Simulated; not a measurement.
# O4Zr2, PBE: a self-consistent calculation at fixed positions

Program: an electronic-structure code (development build), plane waves with its own PAW datasets. The cell is strained, with displaced atoms. It was generated, and needn't be a real material.

## Input

Lengths are in Å, energies in eV and positions fractional. Keys for the starting density, mixing and convergence are left out.

```yaml
crystal:
  lattice:
    - [3.53325827, 0.00543995, 0.00083149]
    - [0.00543995, 3.53441886, -0.00049594]
    - [0.00119963, -0.00071551, 5.08266181]
  atoms:
    - { symbol: O, position: [0.99557679, 0.49481291, 0.04666388] }
    - { symbol: O, position: [0.99815604, 0.501144, 0.54814659] }
    - { symbol: O, position: [0.50301626, 0.00228898, 0.45156086] }
    - { symbol: O, position: [0.49963726, 0.00019589, 0.95299712] }
    - { symbol: Zr, position: [0.99821658, 0.00332359, 0.00138357] }
    - { symbol: Zr, position: [0.49914625, 0.49753494, 0.49679168] }
kpoints:
  mp_grid: { grid: [5, 5, 4], shift: [0.0, 0.0, 0.0] }
magnetization:
  spin_polarized: false
scf:
  occupations: { method: fermi_dirac, width: 0.0114 }
  lower_state_search: "off"
hamiltonian:
  pseudopotentials: { kind: paw }
  xc: pbe
basis:
  ecutwfc: 420
```

## Result

- Free energy: -10636.1184 eV per cell, -1772.6864 eV per atom (its zero depends on the PAW datasets)
- Energy extrapolated to zero smearing: -10636.1184 eV per cell
- Valence electrons: 48
- k-points at the start of the run: 51
- Spin: not polarised

Electrons near each atom are the smooth valence density's integral over a sphere (radii in Å: O 0.95, Zr 1.40). The spheres may overlap, only waves up to 11 Å⁻¹ are summed, and the values aren't ionic charges.

| Atom | Electrons |
|---|---|
| O 1 | 6.08 |
| O 2 | 6.07 |
| O 3 | 6.08 |
| O 4 | 6.08 |
| Zr 5 | 12.33 |
| Zr 6 | 12.31 |

Long-wave Fourier components of the smooth valence density, as its integral over the cell times exp(-iG·r), in electrons:

| h k l | d, Å | Re | Im |
|---|---|---|---|
| 0 0 1 | 5.083 | 0.03 | -0.26 |
| 0 1 0 | 3.534 | 0.00 | -0.46 |
| 1 0 0 | 3.533 | 0.00 | 0.32 |
| 0 1 -1 | 2.902 | 11.6 | -0.13 |
| 1 0 1 | 2.902 | 11.5 | 0.22 |
| 0 1 1 | 2.901 | 11.4 | -0.16 |
| 1 0 -1 | 2.901 | 11.4 | -0.07 |
| 0 0 2 | 2.541 | 23.6 | 0.14 |
| 1 1 0 | 2.503 | -6.62 | -0.08 |
| 1 -1 0 | 2.495 | -6.62 | 0.05 |
| 1 1 1 | 2.245 | -0.03 | -0.55 |
| 1 1 -1 | 2.245 | 0.01 | -0.32 |
| 1 -1 1 | 2.240 | 0.01 | 0.11 |
| 1 -1 -1 | 2.239 | -0.05 | 0.34 |

This state isn't known to be the ground state.
